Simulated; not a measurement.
# GeRbI3, BLYP: a self-consistent calculation at fixed positions

Program: an electronic-structure code (development build), plane waves with its own PAW datasets. The cell is strained, with displaced atoms. It was generated, and needn't be a real material.

## Input

Lengths are in Å, energies in eV and positions fractional. Keys for the starting density, mixing and convergence are left out.

```yaml
crystal:
  lattice:
    - [6.039955, -0.020969, 0.017584]
    - [-0.020969, 5.975968, -0.007394]
    - [0.017584, -0.007394, 5.993714]
  atoms:
    - { symbol: Ge, position: [0.038933, 0.996485, 0.027381] }
    - { symbol: Rb, position: [0.484927, 0.478933, 0.508092] }
    - { symbol: I, position: [0.538294, 0.000326, 0.979333] }
    - { symbol: I, position: [0.031951, 0.479201, 0.990257] }
    - { symbol: I, position: [0.022537, 0.997281, 0.52918] }
kpoints:
  mp_grid: { grid: [3, 3, 3], shift: [0.0, 0.5, 0.0] }
magnetization:
  spin_polarized: false
scf:
  occupations: { method: gaussian, width: 0.1113 }
  lower_state_search: "off"
hamiltonian:
  pseudopotentials: { kind: paw }
  xc: blyp
basis:
  ecutwfc: 420
```

## Result

- Free energy: -30181.0445 eV per cell, -6036.2089 eV per atom (its zero depends on the PAW datasets)
- Energy extrapolated to zero smearing: -30181.0445 eV per cell
- Valence electrons: 74
- k-points at the start of the run: 14
- Spin: not polarised

Electrons near each atom are the smooth valence density's integral over a sphere (radii in Å: Ge 1.40, Rb 1.40, I 1.40). The spheres may overlap, only waves up to 11 Å⁻¹ are summed, and the values aren't ionic charges.

| Atom | Electrons |
|---|---|
| Ge 1 | 12.45 |
| Rb 2 | 7.41 |
| I 3 | 15.10 |
| I 4 | 15.11 |
| I 5 | 15.10 |

Long-wave Fourier components of the smooth valence density, as the integral over the cell of the density times exp(-iG·r), in electrons:

| h k l | d, Å | Re | Im |
|---|---|---|---|
| 1 0 0 | 6.040 | 19.7 | -5.18 |
| 0 0 1 | 5.994 | 20.0 | 3.74 |
| 0 1 0 | 5.976 | 20.2 | -2.35 |
| 1 0 1 | 4.267 | 3.70 | -0.52 |
| 1 -1 0 | 4.263 | 4.52 | 2.06 |
| 1 0 -1 | 4.242 | 4.37 | 0.85 |
| 0 1 -1 | 4.237 | 3.87 | -1.91 |
| 1 1 0 | 4.233 | 3.89 | 1.25 |
| 0 1 1 | 4.227 | 4.17 | 0.09 |
| 1 -1 1 | 3.483 | -28.6 | 4.16 |
| 1 -1 -1 | 3.464 | -27.1 | 7.12 |
| 1 1 1 | 3.462 | -28.7 | 0.00 |
| 1 1 -1 | 3.454 | -27.5 | 3.07 |
| 2 0 0 | 3.020 | 40.8 | -15.3 |

This state isn't known to be the ground state.
